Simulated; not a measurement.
# Os4La2, a composed functional: a self-consistent calculation at fixed positions

Program: an electronic-structure code (development build), plane waves with its own PAW datasets. The cell is a known structure type with other elements put in, then strained and with its atoms displaced. It was generated, and needn't be a real material.

## Input

Lengths are in Å, energies in eV and positions fractional. Keys for the starting density, mixing and convergence are left out.

```yaml
crystal:
  lattice:
    - [-0.023642, 3.857323, 4.013478]
    - [3.920335, 0.049895, 3.939941]
    - [4.024487, 3.887938, -0.054257]
  atoms:
    - { symbol: Os, position: [0.639698, 0.617816, 0.616333] }
    - { symbol: Os, position: [0.13843, 0.629961, 0.60372] }
    - { symbol: Os, position: [0.619138, 0.60564, 0.134302] }
    - { symbol: Os, position: [0.598343, 0.131744, 0.636758] }
    - { symbol: La, position: [0.004778, 0.013945, 0.973741] }
    - { symbol: La, position: [0.250079, 0.238074, 0.231904] }
kpoints:
  mp_grid: { grid: [4, 4, 4], shift: [0.5, 0.5, 0.5] }
magnetization:
  spin_polarized: false
scf:
  occupations: { method: fermi_dirac }
  lower_state_search: "off"
hamiltonian:
  pseudopotentials: { kind: paw }
  xc: { exchange: rpw86, correlation: lda }
basis:
  ecutwfc: 420
```

## Result

- Free energy: -58938.2631 eV per cell, -9823.0438 eV per atom (its zero depends on the PAW datasets)
- Energy extrapolated to zero smearing: -58938.1428 eV per cell
- Valence electrons: 86
- k-points at the start of the run: 32
- Spin: not polarised

Electrons near each atom are the smooth valence density's integral over a sphere (radii in Å: Os 1.40, La 1.40). The spheres may overlap, only waves up to 11 Å⁻¹ are summed, and the values aren't ionic charges.

| Atom | Electrons |
|---|---|
| Os 1 | 14.83 |
| Os 2 | 14.85 |
| Os 3 | 14.84 |
| Os 4 | 14.86 |
| La 5 | 8.39 |
| La 6 | 8.39 |

Long-wave Fourier components of the smooth valence density, as its integral over the cell times exp(-iG·r), in electrons:

| h k l | d, Å | Re | Im |
|---|---|---|---|
| 0 0 1 | 4.625 | -11.4 | 10.3 |
| 1 0 0 | 4.576 | -12.3 | 8.62 |
| 1 1 1 | 4.545 | -10.5 | -11.8 |
| 0 1 0 | 4.467 | -11.6 | 8.43 |
| 1 1 0 | 4.002 | 1.15 | -1.19 |
| 0 1 1 | 3.982 | 3.02 | -0.66 |
| 1 0 1 | 3.847 | 0.29 | 0.19 |
| 1 0 -1 | 2.869 | 7.10 | 0.72 |
| 1 1 2 | 2.796 | 6.58 | 2.04 |
| 2 1 1 | 2.781 | 6.54 | 4.98 |
| 1 2 1 | 2.779 | 6.52 | 2.00 |
| 0 1 -1 | 2.766 | 6.67 | -4.22 |
| 1 -1 0 | 2.739 | 6.67 | -3.16 |
| 0 1 2 | 2.429 | 8.80 | 15.9 |

This state isn't known to be the ground state.
